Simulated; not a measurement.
# GeHo4Mn2, PBE: a self-consistent calculation at fixed positions

Program: an electronic-structure code (development build), plane waves with its own PAW datasets. The system is an isolated atom, molecule or cluster in a periodic box.

## Input

Lengths are in Å, energies in eV and positions fractional. Keys for the starting density, mixing and convergence are left out.

```yaml
crystal:
  lattice:
    - [13.322345, 0.0, 0.0]
    - [0.0, 13.482306, 0.0]
    - [0.0, 0.0, 14.065263]
  atoms:
    - { symbol: Ge, position: [0.501210628, 0.506323036, 0.521539497] }
    - { symbol: Ho, position: [0.487868268, 0.504663663, 0.325506856] }
    - { symbol: Ho, position: [0.343658674, 0.642201042, 0.472017011] }
    - { symbol: Mn, position: [0.503418091, 0.660418665, 0.628681026] }
    - { symbol: Ho, position: [0.368231755, 0.474884346, 0.674493144] }
    - { symbol: Mn, position: [0.511319926, 0.339581335, 0.598692294] }
    - { symbol: Ho, position: [0.656341326, 0.49890443, 0.656130917] }
kpoints:
  mp_grid: { grid: [1, 1, 1], shift: [0.0, 0.0, 0.0] }
magnetization:
  spin_polarized: false
scf:
  occupations: { method: fermi_dirac }
  lower_state_search: "off"
hamiltonian:
  pseudopotentials: { kind: paw }
  xc: pbe
basis:
  ecutwfc: 420
```

## Result

- Free energy: -57347.4143 eV per cell, -8192.4878 eV per atom (its zero depends on the PAW datasets)
- Energy extrapolated to zero smearing: -57345.7395 eV per cell
- Valence electrons: 128
- k-points at the start of the run: 1
- Spin: not polarised

Electrons near each atom are the smooth valence density's integral over a sphere (radii in Å: Ge 1.40, Ho 1.40, Mn 1.40). The spheres may overlap, only waves up to 11 Å⁻¹ are summed, and the values aren't ionic charges.

| Atom | Electrons |
|---|---|
| Ge 1 | 13.14 |
| Ho 2 | 18.93 |
| Ho 3 | 18.93 |
| Mn 4 | 14.08 |
| Ho 5 | 18.95 |
| Mn 6 | 14.11 |
| Ho 7 | 18.95 |

Long-wave Fourier components of the smooth valence density, as its integral over the cell times exp(-iG·r), in electrons:

| h k l | d, Å | Re | Im |
|---|---|---|---|
| 0 0 1 | 14.065 | -86.0 | 34.5 |
| 0 1 0 | 13.482 | -103 | 13.7 |
| 1 0 0 | 13.322 | -100 | -15.1 |
| 0 1 1 | 9.733 | 70.7 | -38.9 |
| 0 1 -1 | 9.733 | 62.1 | 13.0 |
| 1 0 1 | 9.672 | 61.6 | -9.15 |
| 1 0 -1 | 9.672 | 73.1 | 35.7 |
| 1 1 0 | 9.476 | 91.1 | 1.46 |
| 1 -1 0 | 9.476 | 68.5 | 16.6 |
| 1 1 1 | 7.859 | -61.4 | 9.31 |
| 1 1 -1 | 7.859 | -66.0 | -11.1 |
| 1 -1 1 | 7.859 | -33.6 | 3.57 |
| 1 -1 -1 | 7.859 | -46.6 | -31.8 |
| 0 0 2 | 7.033 | 5.07 | -41.7 |

This state isn't known to be the ground state.
